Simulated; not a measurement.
# Fe2V4O8, PBE +U: a self-consistent calculation at fixed positions

Program: an electronic-structure code (development build), plane waves with its own PAW datasets. The cell is strained, with displaced atoms. It was generated, and needn't be a real material.

## Input

Lengths are in Å, energies in eV and positions fractional. Keys for the starting density, mixing and convergence are left out.

```yaml
crystal:
  lattice:
    - [-0.008211, 4.215584, 4.222203]
    - [4.217301, 0.000578, 4.213413]
    - [4.218927, 4.208421, -0.001048]
  atoms:
    - { symbol: Fe, position: [0.011453, 0.007506, 0.986927] }
    - { symbol: Fe, position: [0.250407, 0.261242, 0.241123] }
    - { symbol: V, position: [0.644854, 0.627572, 0.626601] }
    - { symbol: V, position: [0.143736, 0.617069, 0.626089] }
    - { symbol: V, position: [0.622862, 0.627412, 0.116782] }
    - { symbol: V, position: [0.616214, 0.109797, 0.634433] }
    - { symbol: O, position: [0.376474, 0.403494, 0.384428] }
    - { symbol: O, position: [0.413271, 0.859408, 0.848402] }
    - { symbol: O, position: [0.382868, 0.385135, 0.836091] }
    - { symbol: O, position: [0.868934, 0.410226, 0.873354] }
    - { symbol: O, position: [0.825044, 0.396592, 0.372376] }
    - { symbol: O, position: [0.862199, 0.863815, 0.877634] }
    - { symbol: O, position: [0.382317, 0.848514, 0.387396] }
    - { symbol: O, position: [0.884028, 0.865034, 0.387503] }
kpoints:
  mp_grid: { grid: [4, 4, 4], shift: [0.5, 0.5, 0.0] }
magnetization:
  spin_polarized: true
scf:
  occupations: { method: fermi_dirac, width: 0.0339 }
hamiltonian:
  pseudopotentials: { kind: paw }
  xc: pbe
  hubbard:
    projectors: all-electron-ortho-atomic
    sites:
      - { species: Fe, l: d, u_eff: 5.79 }
      - { species: V, l: d, u_eff: 5.44 }
basis:
  ecutwfc: 420
```

## Result

- Free energy: -25140.1038 eV per cell, -1795.7217 eV per atom (its zero depends on the PAW datasets)
- Energy extrapolated to zero smearing: -25140.1038 eV per cell
- Valence electrons: 132
- k-points at the start of the run: 32
- Spin: collinear
- Total spin moment of the cell: about 0.0 μB

Electrons near each atom are the smooth valence density's integral over a sphere (radii in Å: Fe 1.40, V 1.40, O 0.95). The spheres may overlap, only waves up to 11 Å⁻¹ are summed, and the values aren't ionic charges. The spin moments are the program's own, from other spheres that don't overlap.

| Atom | Electrons | Spin moment, μB |
|---|---|---|
| Fe 1 | 15.80 | -3.27 |
| Fe 2 | 15.54 | 3.31 |
| V 3 | 12.71 | 1.49 |
| V 4 | 12.95 | -1.47 |
| V 5 | 12.96 | 1.49 |
| V 6 | 12.67 | -1.50 |
| O 7 | 5.83 | 0.02 |
| O 8 | 5.89 | -0.01 |
| O 9 | 5.83 | 0.03 |
| O 10 | 5.85 | -0.03 |
| O 11 | 5.79 | 0.02 |
| O 12 | 5.79 | -0.02 |
| O 13 | 5.78 | 0.00 |
| O 14 | 5.79 | 0.00 |

Long-wave Fourier components of the smooth valence density, as the integral over the cell of the density times exp(-iG·r), in electrons:

| h k l | d, Å | Re | Im |
|---|---|---|---|
| 1 0 0 | 4.879 | -4.57 | 2.50 |
| 0 0 1 | 4.868 | -2.08 | 5.44 |
| 1 1 1 | 4.867 | -3.27 | -7.05 |
| 0 1 0 | 4.866 | -5.39 | 5.22 |
| 0 1 1 | 4.222 | -0.08 | 0.47 |
| 1 1 0 | 4.218 | -1.67 | -0.52 |
| 1 0 1 | 4.212 | 1.24 | -0.15 |
| 1 0 -1 | 2.988 | 23.1 | 1.50 |
| 1 -1 0 | 2.984 | 23.6 | 1.22 |
| 2 1 1 | 2.983 | 23.7 | 2.19 |
| 1 2 1 | 2.981 | 23.6 | 0.85 |
| 1 1 2 | 2.979 | 23.1 | 1.82 |
| 0 1 -1 | 2.978 | 22.9 | -3.65 |
| 1 -1 -1 | 2.548 | 21.3 | 19.2 |

This state isn't known to be the ground state.
